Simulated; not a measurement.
# Ru7IrS16, a composed functional: a self-consistent calculation at fixed positions

Program: an electronic-structure code (development build), plane waves with its own PAW datasets. The cell is a crystal's, with a point defect. It was generated, and needn't be a real material.

## Input

Lengths are in Å, energies in eV and positions fractional. Keys for the starting density, mixing and convergence are left out.

```yaml
crystal:
  lattice:
    - [5.606213, 0.037926, -5.574954]
    - [0.011245, 5.540316, -0.026681]
    - [5.635611, -0.015436, 5.604352]
  atoms:
    - { symbol: Ru, position: [0.964318, 0.967833, 0.987646] }
    - { symbol: Ru, position: [0.482501, 0.999113, 0.489041] }
    - { symbol: Ru, position: [0.010231, 0.989832, 0.502225] }
    - { symbol: Ir, position: [0.466735, 0.000383, 0.988924] }
    - { symbol: Ru, position: [0.239979, 0.449911, 0.241901] }
    - { symbol: Ru, position: [0.801071, 0.530776, 0.750926] }
    - { symbol: Ru, position: [0.257605, 0.469962, 0.732428] }
    - { symbol: Ru, position: [0.750076, 0.49282, 0.244928] }
    - { symbol: S, position: [0.018278, 0.672744, 0.653529] }
    - { symbol: S, position: [0.512592, 0.588462, 0.159258] }
    - { symbol: S, position: [0.400438, 0.457765, 0.452441] }
    - { symbol: S, position: [0.860477, 0.348253, 0.991582] }
    - { symbol: S, position: [0.339743, 0.833368, 0.75863] }
    - { symbol: S, position: [0.867396, 0.904808, 0.248133] }
    - { symbol: S, position: [0.23928, 0.126833, 0.157262] }
    - { symbol: S, position: [0.729665, 0.087058, 0.64408] }
    - { symbol: S, position: [0.026832, 0.381742, 0.378924] }
    - { symbol: S, position: [0.497479, 0.37665, 0.879425] }
    - { symbol: S, position: [0.114079, 0.596634, 0.990456] }
    - { symbol: S, position: [0.62907, 0.667023, 0.453448] }
    - { symbol: S, position: [0.139264, 0.089621, 0.759845] }
    - { symbol: S, position: [0.63939, 0.135084, 0.205972] }
    - { symbol: S, position: [0.255404, 0.928315, 0.330076] }
    - { symbol: S, position: [0.761831, 0.869909, 0.841985] }
kpoints:
  mp_grid: { grid: [3, 3, 3], shift: [0.5, 0.5, 0.0] }
magnetization:
  spin_polarized: false
scf:
  occupations: { method: fermi_dirac }
  lower_state_search: "off"
hamiltonian:
  pseudopotentials: { kind: paw }
  xc: { exchange: { pbe: 0.85, rpbe: 0.15 }, correlation: lyp }
basis:
  ecutwfc: 420
```

## Result

- Free energy: -67512.6200 eV per cell, -2813.0258 eV per atom (its zero depends on the PAW datasets)
- Energy extrapolated to zero smearing: -67512.5159 eV per cell
- Valence electrons: 225
- k-points at the start of the run: 14
- Spin: not polarised

Electrons near each atom are the smooth valence density's integral over a sphere (radii in Å: Ru 1.40, Ir 1.40, S 1.32). The spheres may overlap, only waves up to 11 Å⁻¹ are summed, and the values aren't ionic charges.

| Atom | Electrons |
|---|---|
| Ru 1 | 15.91 |
| Ru 2 | 15.46 |
| Ru 3 | 15.63 |
| Ir 4 | 16.27 |
| Ru 5 | 16.53 |
| Ru 6 | 15.94 |
| Ru 7 | 15.74 |
| Ru 8 | 16.06 |
| S 9 | 6.17 |
| S 10 | 5.82 |
| S 11 | 5.85 |
| S 12 | 5.78 |
| S 13 | 5.91 |
| S 14 | 5.68 |
| S 15 | 6.89 |
| S 16 | 5.69 |
| S 17 | 5.85 |
| S 18 | 5.56 |
| S 19 | 5.55 |
| S 20 | 5.93 |
| S 21 | 5.77 |
| S 22 | 5.73 |
| S 23 | 6.24 |
| S 24 | 6.44 |

Long-wave Fourier components of the smooth valence density, as its integral over the cell times exp(-iG·r), in electrons:

| h k l | d, Å | Re | Im |
|---|---|---|---|
| 0 0 1 | 7.948 | 2.83 | -1.55 |
| 1 0 0 | 7.906 | 4.08 | -3.69 |
| 1 0 1 | 5.621 | 0.48 | 12.3 |
| 1 0 -1 | 5.589 | 0.84 | -2.97 |
| 0 1 0 | 5.540 | 3.01 | 1.01 |
| 1 1 0 | 4.558 | -9.41 | 3.46 |
| 0 1 -1 | 4.553 | 9.00 | -5.85 |
| 0 1 1 | 4.537 | -8.78 | -0.01 |
| 1 -1 0 | 4.517 | 6.53 | -4.51 |
| 0 0 2 | 3.974 | -8.24 | 4.35 |
| 1 1 -1 | 3.954 | 6.54 | 5.29 |
| 1 1 1 | 3.954 | -6.94 | 1.86 |
| 2 0 0 | 3.953 | -2.01 | 14.3 |
| 1 -1 1 | 3.938 | -2.18 | -7.70 |

This state isn't known to be the ground state.
